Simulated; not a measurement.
# Cu2Lu2O4, revPBE with spin-orbit coupling: a self-consistent calculation at fixed positions

Program: an electronic-structure code (development build), plane waves with its own PAW datasets. The cell is a known structure type with other elements put in, then strained and with its atoms displaced. It was generated, and needn't be a real material.

## Input

Lengths are in Å, energies in eV and positions fractional. Keys for the starting density, mixing and convergence are left out.

```yaml
crystal:
  lattice:
    - [3.246372, 0.110244, -0.005499]
    - [-1.527712, 2.907524, 0.032189]
    - [-0.019478, 0.1204, 12.064383]
  atoms:
    - { symbol: Cu, position: [0.331301, 0.684262, 0.241259], spin: 1, spin_axis: [-0.00161, 0.00998, 0.99995] }
    - { symbol: Cu, position: [0.672723, 0.344371, 0.751444], spin: 1, spin_axis: [-0.00161, 0.00998, 0.99995] }
    - { symbol: Lu, position: [0.983143, 0.965778, 0.504755] }
    - { symbol: Lu, position: [0.997183, 0.998149, 0.997496] }
    - { symbol: O, position: [0.332363, 0.651269, 0.0877] }
    - { symbol: O, position: [0.639132, 0.328692, 0.584616] }
    - { symbol: O, position: [0.363961, 0.684909, 0.412227] }
    - { symbol: O, position: [0.648841, 0.321249, 0.904234] }
kpoints:
  mp_grid: { grid: [6, 6, 2], shift: [0.0, 0.5, 0.0] }
magnetization:
  noncollinear: true
  spin_orbit: true
scf:
  occupations: { method: fermi_dirac, width: 0.1207 }
hamiltonian:
  pseudopotentials: { kind: paw_fr }
  xc: revpbe
basis:
  ecutwfc: 420
```

## Result

- Free energy: -45057.6633 eV per cell, -5632.2079 eV per atom (its zero depends on the PAW datasets)
- Energy extrapolated to zero smearing: -45057.6632 eV per cell
- Valence electrons: 112
- k-points at the start of the run: 72
- Spin: spinor wavefunctions, with every site's spin moment under 0.01 μB

Electrons near each atom are the smooth valence density's integral over a sphere (radii in Å: Cu 1.40, Lu 1.40, O 0.95). The spheres may overlap, only waves up to 11 Å⁻¹ are summed, and the values aren't ionic charges.

| Atom | Electrons |
|---|---|
| Cu 1 | 18.53 |
| Cu 2 | 18.63 |
| Lu 3 | 23.33 |
| Lu 4 | 23.21 |
| O 5 | 5.78 |
| O 6 | 5.78 |
| O 7 | 5.73 |
| O 8 | 5.77 |

Long-wave Fourier components of the smooth valence density, as its integral over the cell times exp(-iG·r), in electrons:

| h k l | d, Å | Re | Im |
|---|---|---|---|
| 0 0 1 | 12.062 | 0.94 | 1.27 |
| 0 0 2 | 6.031 | 19.3 | -1.86 |
| 0 0 3 | 4.021 | -4.13 | 2.36 |
| 0 0 4 | 3.016 | 52.2 | 0.87 |
| 0 1 0 | 2.957 | 11.4 | 4.86 |
| 1 0 0 | 2.925 | 9.44 | 2.04 |
| 0 1 1 | 2.886 | 32.5 | -4.47 |
| 0 1 -1 | 2.859 | -33.3 | -1.71 |
| 1 0 1 | 2.847 | -31.8 | -1.65 |
| 1 0 -1 | 2.839 | 32.8 | -3.26 |
| 1 -1 0 | 2.766 | 10.4 | -2.86 |
| 1 -1 -1 | 2.704 | -31.9 | 0.20 |
| 1 -1 1 | 2.689 | 30.5 | 5.16 |
| 0 1 2 | 2.677 | 43.1 | 3.39 |

This state isn't known to be the ground state.
